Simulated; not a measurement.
# CHf, HSE06: a self-consistent calculation at fixed positions

Program: an electronic-structure code (development build), plane waves with its own PAW datasets. The cell is strained, with displaced atoms. It was generated, and needn't be a real material.

## Input

Lengths are in Å, energies in eV and positions fractional. Keys for the starting density, mixing and convergence are left out.

```yaml
crystal:
  lattice:
    - [-0.013613, 2.301681, 2.348449]
    - [2.299815, 0.0106, 2.324236]
    - [2.306279, 2.283933, 0.004135]
  atoms:
    - { symbol: C, position: [0.023876, 0.968807, 0.026375] }
    - { symbol: Hf, position: [0.493221, 0.498785, 0.52043] }
kpoints:
  mp_grid: { grid: [4, 4, 4], shift: [0, 0, 0] }
magnetization:
  spin_polarized: false
scf:
  occupations: { method: methfessel_paxton, width: 0.093 }
hamiltonian:
  pseudopotentials: { kind: paw }
  xc: hse06
basis:
  ecutwfc: 420
```

## Result

The hybrid ran on the mesh above. Its free energy and density were then corrected to a 7×7×7 mesh, by adding the change that a PBE run showed between the two meshes.

- Free energy: -15974.5289 eV per cell, -7987.2644 eV per atom (its zero depends on the PAW datasets)
- Valence electrons: 30
- k-points at the start of the run: 36
- Spin: not polarised

Electrons near each atom are the smooth valence density's integral over a sphere (radii in Å: C 1.06, Hf 1.40). The spheres may overlap, only waves up to 11 Å⁻¹ are summed, and the values aren't ionic charges.

| Atom | Electrons |
|---|---|
| C 1 | 3.96 |
| Hf 2 | 24.29 |

Long-wave Fourier components of the smooth valence density, as its integral over the cell times exp(-iG·r), in electrons:

| h k l | d, Å | Re | Im |
|---|---|---|---|
| 1 0 0 | 2.689 | -13.9 | -1.02 |
| 1 1 1 | 2.668 | -13.8 | 0.99 |
| 0 0 1 | 2.662 | -13.7 | 1.69 |
| 0 1 0 | 2.652 | -13.8 | 0.30 |
| 1 1 0 | 2.334 | 16.0 | 0.80 |
| 0 1 1 | 2.310 | 15.7 | -1.63 |
| 1 0 1 | 2.287 | 15.5 | -1.75 |
| 1 0 -1 | 1.649 | 9.77 | 1.58 |
| 2 1 1 | 1.644 | 9.80 | -0.50 |
| 1 2 1 | 1.635 | 9.73 | -0.59 |
| 1 -1 0 | 1.628 | 9.61 | 0.11 |
| 0 1 -1 | 1.624 | 9.50 | 1.43 |
| 1 1 2 | 1.623 | 9.38 | -2.02 |
| 2 1 0 | 1.412 | -6.61 | -0.67 |

This state isn't known to be the ground state.
